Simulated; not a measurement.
# Br2F8Cs2, a composed functional: a self-consistent calculation at fixed positions

Program: an electronic-structure code (development build), plane waves with its own PAW datasets. The cell is a known structure type with other elements put in, then strained and with its atoms displaced. It was generated, and needn't be a real material.

## Input

Lengths are in Å, energies in eV and positions fractional. Keys for the starting density, mixing and convergence are left out.

```yaml
crystal:
  lattice:
    - [-0.026628, 6.388478, -0.002578]
    - [6.4562, -0.026628, -0.036519]
    - [3.247818, 3.183257, -5.739377]
  atoms:
    - { symbol: Br, position: [0.500149, 0.000765, 0.001369] }
    - { symbol: Br, position: [0.006947, 0.501297, 0.99414] }
    - { symbol: F, position: [0.776092, 0.266825, 0.762577] }
    - { symbol: F, position: [0.250425, 0.470679, 0.765747] }
    - { symbol: F, position: [0.477615, 0.973469, 0.763488] }
    - { symbol: F, position: [0.975818, 0.770505, 0.761924] }
    - { symbol: F, position: [0.731816, 0.52562, 0.235946] }
    - { symbol: F, position: [0.235634, 0.746543, 0.225913] }
    - { symbol: F, position: [0.033383, 0.237467, 0.232481] }
    - { symbol: F, position: [0.535626, 0.041102, 0.228768] }
    - { symbol: Cs, position: [0.008516, 0.009673, 0.991783] }
    - { symbol: Cs, position: [0.507494, 0.499102, 0.994453] }
kpoints:
  mp_grid: { grid: [3, 3, 3], shift: [0.0, 0.0, 0.5] }
magnetization:
  spin_polarized: false
scf:
  occupations: { method: fermi_dirac }
  lower_state_search: "off"
hamiltonian:
  pseudopotentials: { kind: paw }
  xc: { exchange: r2scan, correlation: pbe }
basis:
  ecutwfc: 500
```

## Result

- Free energy: -23428.0456 eV per cell, -1952.3371 eV per atom (its zero depends on the PAW datasets)
- Energy extrapolated to zero smearing: -23428.0456 eV per cell
- Valence electrons: 88
- k-points at the start of the run: 14
- Spin: not polarised

Electrons near each atom are the smooth valence density's integral over a sphere (radii in Å: Br 1.40, F 0.96, Cs 1.40). The spheres may overlap, only waves up to 11 Å⁻¹ are summed, and the values aren't ionic charges.

| Atom | Electrons |
|---|---|
| Br 1 | 6.83 |
| Br 2 | 6.85 |
| F 3 | 6.72 |
| F 4 | 6.76 |
| F 5 | 6.72 |
| F 6 | 6.72 |
| F 7 | 6.71 |
| F 8 | 6.74 |
| F 9 | 6.72 |
| F 10 | 6.72 |
| Cs 11 | 6.82 |
| Cs 12 | 6.81 |

Long-wave Fourier components of the smooth valence density, as the integral over the cell of the density times exp(-iG·r), in electrons:

| h k l | d, Å | Re | Im |
|---|---|---|---|
| 0 0 1 | 5.720 | 28.4 | 0.78 |
| 0 1 1 | 5.650 | -0.28 | -0.42 |
| 0 1 0 | 5.595 | 0.41 | -1.18 |
| 1 0 1 | 5.580 | 0.02 | 0.75 |
| 1 0 0 | 5.575 | 0.91 | -0.09 |
| 1 -1 0 | 4.560 | -16.8 | -0.17 |
| 1 1 1 | 4.522 | -15.8 | -0.92 |
| 1 -1 -1 | 3.578 | 0.68 | 0.56 |
| 1 1 2 | 3.562 | 0.23 | -0.28 |
| 1 -1 1 | 3.553 | -1.80 | -0.27 |
| 1 1 0 | 3.533 | -0.07 | -0.50 |
| 0 1 2 | 3.300 | 0.07 | -0.32 |
| 1 0 2 | 3.275 | -1.22 | 0.15 |
| 1 0 -1 | 3.273 | -0.23 | -1.81 |

This state isn't known to be the ground state.
